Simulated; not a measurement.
# YbBr6, r2SCAN: a self-consistent calculation at fixed positions

Program: an electronic-structure code (development build), plane waves with its own PAW datasets. The system is an isolated atom, molecule or cluster in a periodic box.

## Input

Lengths are in Å, energies in eV and positions fractional. Keys for the starting density, mixing and convergence are left out.

```yaml
crystal:
  lattice:
    - [16.536932, 0.0, 0.0]
    - [0.0, 16.536932, 0.0]
    - [0.0, 0.0, 16.536932]
  atoms:
    - { symbol: Yb, position: [0.5, 0.5, 0.5] }
    - { symbol: Br, position: [0.677353918, 0.5, 0.5] }
    - { symbol: Br, position: [0.5, 0.677353918, 0.5] }
    - { symbol: Br, position: [0.322646082, 0.5, 0.5] }
    - { symbol: Br, position: [0.5, 0.322646082, 0.5] }
    - { symbol: Br, position: [0.5, 0.5, 0.677353918] }
    - { symbol: Br, position: [0.5, 0.5, 0.322646082] }
kpoints:
  mp_grid: { grid: [1, 1, 1], shift: [0.0, 0.0, 0.0] }
magnetization:
  spin_polarized: false
scf:
  occupations: { method: fermi_dirac }
  lower_state_search: standard
hamiltonian:
  pseudopotentials: { kind: paw }
  xc: r2scan
basis:
  ecutwfc: 500
```

## Result

- Free energy: -30565.9236 eV per cell, -4366.5605 eV per atom (its zero depends on the PAW datasets)
- Energy extrapolated to zero smearing: -30565.4659 eV per cell
- Valence electrons: 66
- k-points at the start of the run: 1
- Spin: not polarised

Electrons near each atom are the smooth valence density's integral over a sphere (radii in Å: Yb 1.40, Br 1.40). The spheres may overlap, only waves up to 11 Å⁻¹ are summed, and the values aren't ionic charges.

| Atom | Electrons |
|---|---|
| Yb 1 | 21.73 |
| Br 2 | 5.88 |
| Br 3 | 5.88 |
| Br 4 | 5.88 |
| Br 5 | 5.88 |
| Br 6 | 5.88 |
| Br 7 | 5.88 |

Long-wave Fourier components of the smooth valence density, as its integral over the cell times exp(-iG·r), in electrons:

| h k l | d, Å | Re | Im |
|---|---|---|---|
| 0 0 1 | 16.537 | -56.7 | 0.00 |
| 0 1 0 | 16.537 | -56.7 | 0.00 |
| 1 0 0 | 16.537 | -56.7 | 0.00 |
| 0 1 1 | 11.693 | 47.9 | 0.00 |
| 0 1 -1 | 11.693 | 47.9 | 0.00 |
| 1 0 1 | 11.693 | 47.9 | 0.00 |
| 1 0 -1 | 11.693 | 47.9 | 0.00 |
| 1 1 0 | 11.693 | 47.9 | 0.00 |
| 1 -1 0 | 11.693 | 47.9 | 0.00 |
| 1 1 1 | 9.548 | -39.6 | 0.00 |
| 1 1 -1 | 9.548 | -39.6 | 0.00 |
| 1 -1 1 | 9.548 | -39.6 | 0.00 |
| 1 -1 -1 | 9.548 | -39.6 | 0.00 |
| 0 0 2 | 8.268 | 39.5 | 0.00 |

This state isn't known to be the ground state.
